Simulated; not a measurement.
# Pt, PBEsol with spin-orbit coupling: a self-consistent calculation at fixed positions

Program: an electronic-structure code (development build), plane waves with its own PAW datasets. The cell is a known structure type with other elements put in, at an estimated volume. It was generated, and needn't be a real material.

## Input

Lengths are in Å, energies in eV and positions fractional. Keys for the starting density, mixing and convergence are left out.

```yaml
crystal:
  lattice:
    - [0.0, 2.046594, 2.046594]
    - [2.046594, 0.0, 2.046594]
    - [2.046594, 2.046594, 0.0]
  atoms:
    - { symbol: Pt, position: [0.0, 0.0, 0.0] }
kpoints:
  mp_grid: { grid: [7, 7, 7], shift: [0.0, 0.0, 0.0] }
magnetization:
  noncollinear: true
  spin_orbit: true
scf:
  occupations: { method: gaussian, width: 0.0173 }
hamiltonian:
  pseudopotentials: { kind: paw_fr }
  xc: pbesol
basis:
  ecutwfc: 420
```

## Result

- Free energy: -12417.5900 eV per cell, -12417.5900 eV per atom (its zero depends on the PAW datasets)
- Energy extrapolated to zero smearing: -12417.5899 eV per cell
- Valence electrons: 18
- k-points at the start of the run: 20
- Spin: spinor wavefunctions, with every site's spin moment under 0.01 μB

Electrons near each atom are the smooth valence density's integral over a sphere (radii in Å: Pt 1.40). The spheres may overlap, only waves up to 11 Å⁻¹ are summed, and the values aren't ionic charges.

| Atom | Electrons |
|---|---|
| Pt 1 | 16.79 |

Long-wave Fourier components of the smooth valence density, as its integral over the cell times exp(-iG·r), in electrons:

| h k l | d, Å | Re | Im |
|---|---|---|---|
| 0 0 1 | 2.363 | 8.20 | 0.00 |
| 0 1 0 | 2.363 | 8.20 | 0.00 |
| 1 0 0 | 2.363 | 8.20 | 0.00 |
| 1 1 1 | 2.363 | 8.20 | 0.00 |
| 0 1 1 | 2.047 | 6.62 | 0.00 |
| 1 0 1 | 2.047 | 6.62 | 0.00 |
| 1 1 0 | 2.047 | 6.62 | 0.00 |
| 1 2 1 | 1.447 | 3.01 | 0.00 |
| 2 1 1 | 1.447 | 3.01 | 0.00 |
| 0 1 -1 | 1.447 | 3.01 | 0.00 |
| 1 0 -1 | 1.447 | 3.01 | 0.00 |
| 1 1 2 | 1.447 | 3.01 | 0.00 |
| 1 -1 0 | 1.447 | 3.01 | 0.00 |
| 1 1 -1 | 1.234 | 1.69 | 0.00 |

This state isn't known to be the ground state.
